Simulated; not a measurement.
# As2Se2F2, PBEsol: a self-consistent calculation at fixed positions

Program: an electronic-structure code (development build), plane waves with its own PAW datasets. The cell is a known structure type with other elements put in, then strained and with its atoms displaced. It was generated, and needn't be a real material.

## Input

Lengths are in Å, energies in eV and positions fractional. Keys for the starting density, mixing and convergence are left out.

```yaml
crystal:
  lattice:
    - [4.38289, -0.023146, -0.038113]
    - [-0.023146, 4.27722, -0.041128]
    - [-0.061523, -0.06639, 6.952463]
  atoms:
    - { symbol: As, position: [0.235924, 0.221535, 0.23266] }
    - { symbol: As, position: [0.785037, 0.754565, 0.801951] }
    - { symbol: Se, position: [0.806305, 0.315806, 0.982729] }
    - { symbol: Se, position: [0.255828, 0.726276, 0.032712] }
    - { symbol: F, position: [0.11096, 0.294813, 0.632837] }
    - { symbol: F, position: [0.735852, 0.707642, 0.338579] }
kpoints:
  mp_grid: { grid: [4, 4, 3], shift: [0.5, 0.5, 0.5] }
magnetization:
  spin_polarized: false
scf:
  occupations: { method: gaussian, width: 0.0374 }
  lower_state_search: "off"
hamiltonian:
  pseudopotentials: { kind: paw }
  xc: pbesol
basis:
  ecutwfc: 420
```

## Result

- Free energy: -22070.7178 eV per cell, -3678.4530 eV per atom (its zero depends on the PAW datasets)
- Energy extrapolated to zero smearing: -22070.7166 eV per cell
- Valence electrons: 76
- k-points at the start of the run: 24
- Spin: not polarised

Electrons near each atom are the smooth valence density's integral over a sphere (radii in Å: As 1.40, Se 1.40, F 0.96). The spheres may overlap, only waves up to 11 Å⁻¹ are summed, and the values aren't ionic charges.

| Atom | Electrons |
|---|---|
| As 1 | 13.58 |
| As 2 | 13.77 |
| Se 3 | 15.11 |
| Se 4 | 15.01 |
| F 5 | 6.54 |
| F 6 | 6.54 |

Long-wave Fourier components of the smooth valence density, as its integral over the cell times exp(-iG·r), in electrons:

| h k l | d, Å | Re | Im |
|---|---|---|---|
| 0 0 1 | 6.951 | 26.4 | -2.77 |
| 1 0 0 | 4.382 | 12.0 | 1.30 |
| 0 1 0 | 4.276 | -8.09 | 1.17 |
| 1 0 -1 | 3.737 | 18.8 | -4.67 |
| 1 0 1 | 3.678 | -15.1 | 6.88 |
| 0 1 -1 | 3.674 | 4.16 | 5.55 |
| 0 1 1 | 3.611 | -12.5 | 2.15 |
| 0 0 2 | 3.475 | 0.18 | 1.44 |
| 1 -1 0 | 3.078 | 5.92 | 2.67 |
| 1 1 0 | 3.044 | -10.4 | -11.5 |
| 1 -1 1 | 2.816 | -23.4 | -4.65 |
| 1 1 -1 | 2.815 | 22.1 | -2.64 |
| 1 -1 -1 | 2.812 | -17.3 | 0.23 |
| 1 1 1 | 2.762 | 15.8 | -2.53 |

This state isn't known to be the ground state.
